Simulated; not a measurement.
# CuEuO2, r2SCAN: a self-consistent calculation at fixed positions

Program: an electronic-structure code (development build), plane waves with its own PAW datasets. The cell matches entry 9008173 of the Crystallography Open Database, at 1.024 times its volume per atom.

## Input

Lengths are in Å, energies in eV and positions fractional. Keys for the starting density, mixing and convergence are left out.

```yaml
crystal:
  lattice:
    - [1.829106, 3.168102, 0.0]
    - [-1.829106, 3.168102, 0.0]
    - [0.0, -2.112068, 5.734221]
  atoms:
    - { symbol: Cu, position: [0.0, 0.0, 0.0] }
    - { symbol: Eu, position: [0.5, 0.5, 0.5] }
    - { symbol: O, position: [0.108, 0.108, 0.324] }
    - { symbol: O, position: [0.892, 0.892, 0.676] }
kpoints:
  mp_grid: { grid: [6, 6, 3], shift: [0.0, 0.0, 0.0] }
magnetization:
  spin_polarized: false
scf:
  occupations: { method: fermi_dirac, width: 0.0133 }
  lower_state_search: standard
hamiltonian:
  pseudopotentials: { kind: paw }
  xc: r2scan
basis:
  ecutwfc: 500
```

## Result

- Free energy: -16545.7325 eV per cell, -4136.4331 eV per atom (its zero depends on the PAW datasets)
- Energy extrapolated to zero smearing: -16545.7325 eV per cell
- Valence electrons: 48
- k-points at the start of the run: 34
- Spin: not polarised

Electrons near each atom are the smooth valence density's integral over a sphere (radii in Å: Cu 1.40, Eu 1.40, O 0.95). The spheres may overlap, only waves up to 11 Å⁻¹ are summed, and the values aren't ionic charges.

| Atom | Electrons |
|---|---|
| Cu 1 | 18.84 |
| Eu 2 | 14.75 |
| O 3 | 5.73 |
| O 4 | 5.73 |

Long-wave Fourier components of the smooth valence density, as its integral over the cell times exp(-iG·r), in electrons:

| h k l | d, Å | Re | Im |
|---|---|---|---|
| 0 0 1 | 5.734 | -1.62 | 0.00 |
| 0 1 0 | 3.116 | 12.1 | 0.00 |
| 1 0 0 | 3.116 | 12.1 | 0.00 |
| 1 1 -1 | 3.116 | 12.1 | 0.00 |
| 0 1 -1 | 2.973 | 25.9 | 0.00 |
| 1 1 0 | 2.973 | 25.9 | 0.00 |
| 1 0 -1 | 2.973 | 25.9 | 0.00 |
| 0 0 2 | 2.867 | 18.3 | 0.00 |
| 0 1 1 | 2.551 | 14.3 | 0.00 |
| 1 0 1 | 2.551 | 14.3 | 0.00 |
| 1 1 -2 | 2.551 | 14.3 | 0.00 |
| 0 1 -2 | 2.331 | -1.76 | 0.00 |
| 1 1 1 | 2.331 | -1.76 | 0.00 |
| 1 0 -2 | 2.331 | -1.76 | 0.00 |

This state isn't known to be the ground state.
